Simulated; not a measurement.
# SrC3O3, a composed functional: a self-consistent calculation at fixed positions

Program: an electronic-structure code (development build), plane waves with its own PAW datasets. The system is an isolated atom, molecule or cluster in a periodic box.

## Input

Lengths are in Å, energies in eV and positions fractional. Keys for the starting density, mixing and convergence are left out.

```yaml
crystal:
  lattice:
    - [15.218365, 0.0, 0.0]
    - [0.0, 15.218365, 0.0]
    - [0.0, 0.0, 15.218365]
  atoms:
    - { symbol: Sr, position: [0.5, 0.5, 0.5] }
    - { symbol: C, position: [0.678953255, 0.5, 0.5] }
    - { symbol: O, position: [0.754519847, 0.5, 0.5] }
    - { symbol: C, position: [0.410523373, 0.654978065, 0.5] }
    - { symbol: O, position: [0.372740077, 0.720420653, 0.5] }
    - { symbol: C, position: [0.410523373, 0.345021935, 0.5] }
    - { symbol: O, position: [0.372740077, 0.279579347, 0.5] }
kpoints:
  mp_grid: { grid: [1, 1, 1], shift: [0, 0, 0] }
magnetization:
  spin_polarized: false
scf:
  occupations: { method: fermi_dirac }
hamiltonian:
  pseudopotentials: { kind: paw }
  xc: { preset: r2scan0, exx: 0.096 }
basis:
  ecutwfc: 500
```

## Result

- Free energy: -6007.9094 eV per cell, -858.2728 eV per atom (its zero depends on the PAW datasets)
- Valence electrons: 40
- k-points at the start of the run: 1
- Spin: not polarised

Electrons near each atom are the smooth valence density's integral over a sphere (radii in Å: Sr 1.40, C 1.06, O 0.95). The spheres may overlap, only waves up to 11 Å⁻¹ are summed, and the values aren't ionic charges.

| Atom | Electrons |
|---|---|
| Sr 1 | 7.99 |
| C 2 | 4.72 |
| O 3 | 5.99 |
| C 4 | 4.72 |
| O 5 | 5.99 |
| C 6 | 4.72 |
| O 7 | 5.99 |

Long-wave Fourier components of the smooth valence density, as its integral over the cell times exp(-iG·r), in electrons:

| h k l | d, Å | Re | Im |
|---|---|---|---|
| 0 0 1 | 15.218 | -39.2 | 0.00 |
| 0 1 0 | 15.218 | -25.7 | 0.00 |
| 1 0 0 | 15.218 | -25.7 | -3.25 |
| 0 1 1 | 10.761 | 25.2 | 0.00 |
| 0 1 -1 | 10.761 | 25.2 | 0.00 |
| 1 0 1 | 10.761 | 25.2 | 3.20 |
| 1 0 -1 | 10.761 | 25.2 | 3.20 |
| 1 1 0 | 10.761 | 15.4 | -5.50 |
| 1 -1 0 | 10.761 | 15.4 | -5.50 |
| 1 1 1 | 8.786 | -15.1 | 5.42 |
| 1 1 -1 | 8.786 | -15.1 | 5.42 |
| 1 -1 1 | 8.786 | -15.1 | 5.42 |
| 1 -1 -1 | 8.786 | -15.1 | 5.42 |
| 0 0 2 | 7.609 | 36.9 | 0.00 |

This state isn't known to be the ground state.
